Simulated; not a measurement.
# Ba2Au4F8, PBE: a self-consistent calculation at fixed positions

Program: an electronic-structure code (development build), plane waves with its own PAW datasets. The cell is a known structure type with other elements put in, at an estimated volume. It was generated, and needn't be a real material.

## Input

Lengths are in Å, energies in eV and positions fractional. Keys for the starting density, mixing and convergence are left out.

```yaml
crystal:
  lattice:
    - [0.0, 6.654929, 0.0]
    - [6.654929, 0.0, 0.0]
    - [3.327465, 3.327465, -5.305044]
  atoms:
    - { symbol: Ba, position: [0.375, 0.125, 0.75] }
    - { symbol: Ba, position: [0.625, 0.875, 0.25] }
    - { symbol: Au, position: [0.5, 0.5, 0.0] }
    - { symbol: Au, position: [0.0, 0.5, 0.5] }
    - { symbol: Au, position: [0.0, 0.5, 0.0] }
    - { symbol: Au, position: [0.0, 0.0, 0.5] }
    - { symbol: F, position: [0.3447, 0.4758, 0.3436] }
    - { symbol: F, position: [0.9758, 0.3117, 0.8436] }
    - { symbol: F, position: [0.8117, 0.1806, 0.3436] }
    - { symbol: F, position: [0.6806, 0.8447, 0.8436] }
    - { symbol: F, position: [0.6553, 0.5242, 0.6564] }
    - { symbol: F, position: [0.0242, 0.6883, 0.1564] }
    - { symbol: F, position: [0.1883, 0.8194, 0.6564] }
    - { symbol: F, position: [0.3194, 0.1553, 0.1564] }
kpoints:
  mp_grid: { grid: [3, 3, 4], shift: [0.0, 0.0, 0.0] }
magnetization:
  spin_polarized: false
scf:
  occupations: { method: fermi_dirac, width: 0.034 }
  lower_state_search: "off"
hamiltonian:
  pseudopotentials: { kind: paw }
  xc: pbe
basis:
  ecutwfc: 420
```

## Result

- Free energy: -70959.1708 eV per cell, -5068.5122 eV per atom (its zero depends on the PAW datasets)
- Energy extrapolated to zero smearing: -70959.1624 eV per cell
- Valence electrons: 152
- k-points at the start of the run: 19
- Spin: not polarised

Electrons near each atom are the smooth valence density's integral over a sphere (radii in Å: Ba 1.40, Au 1.40, F 0.96). The spheres may overlap, only waves up to 11 Å⁻¹ are summed, and the values aren't ionic charges.

| Atom | Electrons |
|---|---|
| Ba 1 | 7.30 |
| Ba 2 | 7.30 |
| Au 3 | 18.05 |
| Au 4 | 18.05 |
| Au 5 | 18.05 |
| Au 6 | 18.05 |
| F 7 | 6.75 |
| F 8 | 6.75 |
| F 9 | 6.74 |
| F 10 | 6.75 |
| F 11 | 6.75 |
| F 12 | 6.75 |
| F 13 | 6.74 |
| F 14 | 6.75 |

Long-wave Fourier components of the smooth valence density, as its integral over the cell times exp(-iG·r), in electrons:

| h k l | d, Å | Re | Im |
|---|---|---|---|
| 1 0 0 | 5.638 | 28.1 | 0.00 |
| 0 1 0 | 5.638 | -28.1 | 0.00 |
| 0 1 1 | 5.638 | -28.1 | 0.00 |
| 1 0 1 | 5.638 | -28.1 | 0.00 |
| 1 1 0 | 3.520 | -6.31 | 0.00 |
| 1 -1 -1 | 3.520 | -6.31 | 0.00 |
| 1 1 2 | 3.520 | 6.31 | 0.00 |
| 1 -1 1 | 3.520 | 6.31 | 0.00 |
| 0 2 1 | 3.328 | -20.4 | 0.00 |
| 2 0 1 | 3.328 | 20.4 | 0.00 |
| 0 1 2 | 3.123 | -16.2 | 0.00 |
| 0 1 -1 | 3.123 | -16.2 | 0.00 |
| 1 0 2 | 3.123 | 16.2 | 0.00 |
| 1 0 -1 | 3.123 | -16.2 | 0.00 |

This state isn't known to be the ground state.
